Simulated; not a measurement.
# SnScNi2, LDA: a self-consistent calculation at fixed positions

Program: an electronic-structure code (development build), plane waves with its own PAW datasets. The cell matches entry 1522180 of the Crystallography Open Database, at 1.045 times its volume per atom.

## Input

Lengths are in Å, energies in eV and positions fractional. Keys for the starting density, mixing and convergence are left out.

```yaml
crystal:
  lattice:
    - [0.0, 3.15985377, 3.15985377]
    - [3.15985377, 0.0, 3.15985377]
    - [3.15985377, 3.15985377, 0.0]
  atoms:
    - { symbol: Sn, position: [0.0, 0.0, 0.0] }
    - { symbol: Sc, position: [0.5, 0.5, 0.5] }
    - { symbol: Ni, position: [0.25, 0.25, 0.25] }
    - { symbol: Ni, position: [0.75, 0.75, 0.75] }
kpoints:
  mp_grid: { grid: [5, 5, 5], shift: [0.0, 0.0, 0.0] }
magnetization:
  spin_polarized: false
scf:
  occupations: { method: fermi_dirac, width: 0.0152 }
  lower_state_search: "off"
hamiltonian:
  pseudopotentials: { kind: paw }
  xc: lda
basis:
  ecutwfc: 420
```

## Result

- Free energy: -19517.5090 eV per cell, -4879.3772 eV per atom (its zero depends on the PAW datasets)
- Energy extrapolated to zero smearing: -19517.5079 eV per cell
- Valence electrons: 61
- k-points at the start of the run: 10
- Spin: not polarised

Electrons near each atom are the smooth valence density's integral over a sphere (radii in Å: Sn 1.40, Sc 1.40, Ni 1.38). The spheres may overlap, only waves up to 11 Å⁻¹ are summed, and the values aren't ionic charges.

| Atom | Electrons |
|---|---|
| Sn 1 | 12.43 |
| Sc 2 | 9.70 |
| Ni 3 | 17.71 |
| Ni 4 | 17.71 |

Long-wave Fourier components of the smooth valence density, as its integral over the cell times exp(-iG·r), in electrons:

| h k l | d, Å | Re | Im |
|---|---|---|---|
| 0 1 0 | 3.649 | 2.13 | 0.00 |
| 1 0 0 | 3.649 | 2.13 | 0.00 |
| 0 0 1 | 3.649 | 2.13 | 0.00 |
| 1 1 1 | 3.649 | 2.13 | 0.00 |
| 0 1 1 | 3.160 | -12.8 | 0.00 |
| 1 0 1 | 3.160 | -12.8 | 0.00 |
| 1 1 0 | 3.160 | -12.8 | 0.00 |
| 0 1 -1 | 2.234 | 33.5 | 0.00 |
| 1 0 -1 | 2.234 | 33.5 | 0.00 |
| 1 -1 0 | 2.234 | 33.5 | 0.00 |
| 1 2 1 | 2.234 | 33.5 | 0.00 |
| 2 1 1 | 2.234 | 33.5 | 0.00 |
| 1 1 2 | 2.234 | 33.5 | 0.00 |
| 0 2 1 | 1.905 | 1.07 | 0.00 |

This state isn't known to be the ground state.
